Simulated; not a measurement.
# Na4I2Cl2, PBE: a self-consistent calculation at fixed positions

Program: an electronic-structure code (development build), plane waves with its own PAW datasets. The cell is a known structure type with other elements put in, then strained and with its atoms displaced. It was generated, and needn't be a real material.

## Input

Lengths are in Å, energies in eV and positions fractional. Keys for the starting density, mixing and convergence are left out.

```yaml
crystal:
  lattice:
    - [4.580748, -0.063388, -0.053841]
    - [-0.108043, 7.533398, 0.191425]
    - [-0.050683, -2.399415, 7.204309]
  atoms:
    - { symbol: Na, position: [0.03064, 0.740358, 0.243592] }
    - { symbol: Na, position: [0.44853, 0.807016, 0.768217] }
    - { symbol: Na, position: [0.135085, 0.203026, 0.740614] }
    - { symbol: Na, position: [0.515904, 0.227413, 0.23406] }
    - { symbol: I, position: [0.533292, 0.486642, 0.006273] }
    - { symbol: I, position: [0.922408, 0.48755, 0.497176] }
    - { symbol: Cl, position: [0.045681, 0.019815, 0.01823] }
    - { symbol: Cl, position: [0.528246, 0.99337, 0.4919] }
kpoints:
  mp_grid: { grid: [4, 3, 3], shift: [0.5, 0.0, 0.5] }
magnetization:
  spin_polarized: false
scf:
  occupations: { method: fermi_dirac, width: 0.1011 }
  lower_state_search: "off"
hamiltonian:
  pseudopotentials: { kind: paw }
  xc: pbe
basis:
  ecutwfc: 420
```

## Result

- Free energy: -23142.1858 eV per cell, -2892.7732 eV per atom (its zero depends on the PAW datasets)
- Energy extrapolated to zero smearing: -23142.1858 eV per cell
- Valence electrons: 84
- k-points at the start of the run: 18
- Spin: not polarised

Electrons near each atom are the smooth valence density's integral over a sphere (radii in Å: Na 1.40, I 1.40, Cl 1.28). The spheres may overlap, only waves up to 11 Å⁻¹ are summed, and the values aren't ionic charges.

| Atom | Electrons |
|---|---|
| Na 1 | 8.16 |
| Na 2 | 8.14 |
| Na 3 | 8.19 |
| Na 4 | 8.23 |
| I 5 | 15.16 |
| I 6 | 15.14 |
| Cl 7 | 6.21 |
| Cl 8 | 6.20 |

Long-wave Fourier components of the smooth valence density, as its integral over the cell times exp(-iG·r), in electrons:

| h k l | d, Å | Re | Im |
|---|---|---|---|
| 0 0 1 | 7.261 | 1.52 | -1.99 |
| 0 1 0 | 7.205 | -12.3 | -3.16 |
| 0 1 -1 | 6.079 | 0.07 | -4.59 |
| 1 0 0 | 4.579 | -3.69 | -0.32 |
| 0 1 1 | 4.499 | 0.35 | 3.93 |
| 1 -1 0 | 3.925 | -0.98 | -13.7 |
| 1 0 -1 | 3.913 | -22.3 | -3.40 |
| 1 0 1 | 3.834 | -7.88 | -7.26 |
| 1 1 0 | 3.806 | -1.97 | -8.24 |
| 0 1 -2 | 3.707 | -16.4 | -2.28 |
| 0 2 -1 | 3.684 | 2.12 | -2.05 |
| 1 -1 1 | 3.674 | 7.51 | 4.03 |
| 1 1 -1 | 3.641 | 3.56 | 8.16 |
| 0 0 2 | 3.631 | 4.33 | -2.28 |

This state isn't known to be the ground state.
